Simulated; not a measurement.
# Mg4O4, r2SCAN: a self-consistent calculation at fixed positions

Program: an electronic-structure code (development build), plane waves with its own PAW datasets. The cell is strained, with displaced atoms. It was generated, and needn't be a real material.

## Input

Lengths are in Å, energies in eV and positions fractional. Keys for the starting density, mixing and convergence are left out.

```yaml
crystal:
  lattice:
    - [-2.070722, 2.070549, 4.140571]
    - [2.071596, -2.071387, 4.141427]
    - [2.070825, 2.070633, 9.0e-06]
  atoms:
    - { symbol: Mg, position: [0.011278, 0.982369, 0.015635] }
    - { symbol: Mg, position: [0.004909, 0.503113, 0.537712] }
    - { symbol: Mg, position: [0.497362, 0.013473, 0.499664] }
    - { symbol: Mg, position: [0.506099, 0.497103, 0.997186] }
    - { symbol: O, position: [0.249149, 0.261598, 0.007929] }
    - { symbol: O, position: [0.254969, 0.749499, 0.487626] }
    - { symbol: O, position: [0.750005, 0.266207, 0.48445] }
    - { symbol: O, position: [0.751644, 0.7638, 1.8e-05] }
kpoints:
  mp_grid: { grid: [4, 4, 6], shift: [0.0, 0.0, 0.5] }
magnetization:
  spin_polarized: false
scf:
  occupations: { method: methfessel_paxton, width: 0.0239 }
  lower_state_search: "off"
hamiltonian:
  pseudopotentials: { kind: paw }
  xc: r2scan
basis:
  ecutwfc: 500
```

## Result

- Free energy: -9993.0387 eV per cell, -1249.1298 eV per atom (its zero depends on the PAW datasets)
- Energy extrapolated to zero smearing: -9993.0387 eV per cell
- Valence electrons: 64
- k-points at the start of the run: 48
- Spin: not polarised

Electrons near each atom are the smooth valence density's integral over a sphere (radii in Å: Mg 1.40, O 0.95). The spheres may overlap, only waves up to 11 Å⁻¹ are summed, and the values aren't ionic charges.

| Atom | Electrons |
|---|---|
| Mg 1 | 9.96 |
| Mg 2 | 10.02 |
| Mg 3 | 9.90 |
| Mg 4 | 10.03 |
| O 5 | 5.87 |
| O 6 | 5.88 |
| O 7 | 5.86 |
| O 8 | 5.86 |

Long-wave Fourier components of the smooth valence density, as its integral over the cell times exp(-iG·r), in electrons:

| h k l | d, Å | Re | Im |
|---|---|---|---|
| 0 1 0 | 4.783 | -0.59 | 0.24 |
| 1 0 0 | 4.782 | -0.11 | -0.64 |
| 1 1 0 | 4.141 | 0.03 | 1.31 |
| 1 -1 0 | 2.929 | -0.09 | -1.92 |
| 0 0 1 | 2.929 | 0.19 | 0.04 |
| 0 1 1 | 2.498 | 0.01 | -1.26 |
| 1 2 0 | 2.498 | -0.91 | 1.66 |
| 0 1 -1 | 2.497 | 0.48 | 3.26 |
| 1 0 -1 | 2.497 | 0.45 | -0.70 |
| 1 0 1 | 2.497 | 0.20 | 0.91 |
| 2 1 0 | 2.497 | 0.00 | 0.38 |
| 0 2 0 | 2.392 | 10.2 | 2.32 |
| 1 1 1 | 2.391 | 10.0 | -1.99 |
| 1 1 -1 | 2.391 | 10.2 | 3.02 |

This state isn't known to be the ground state.
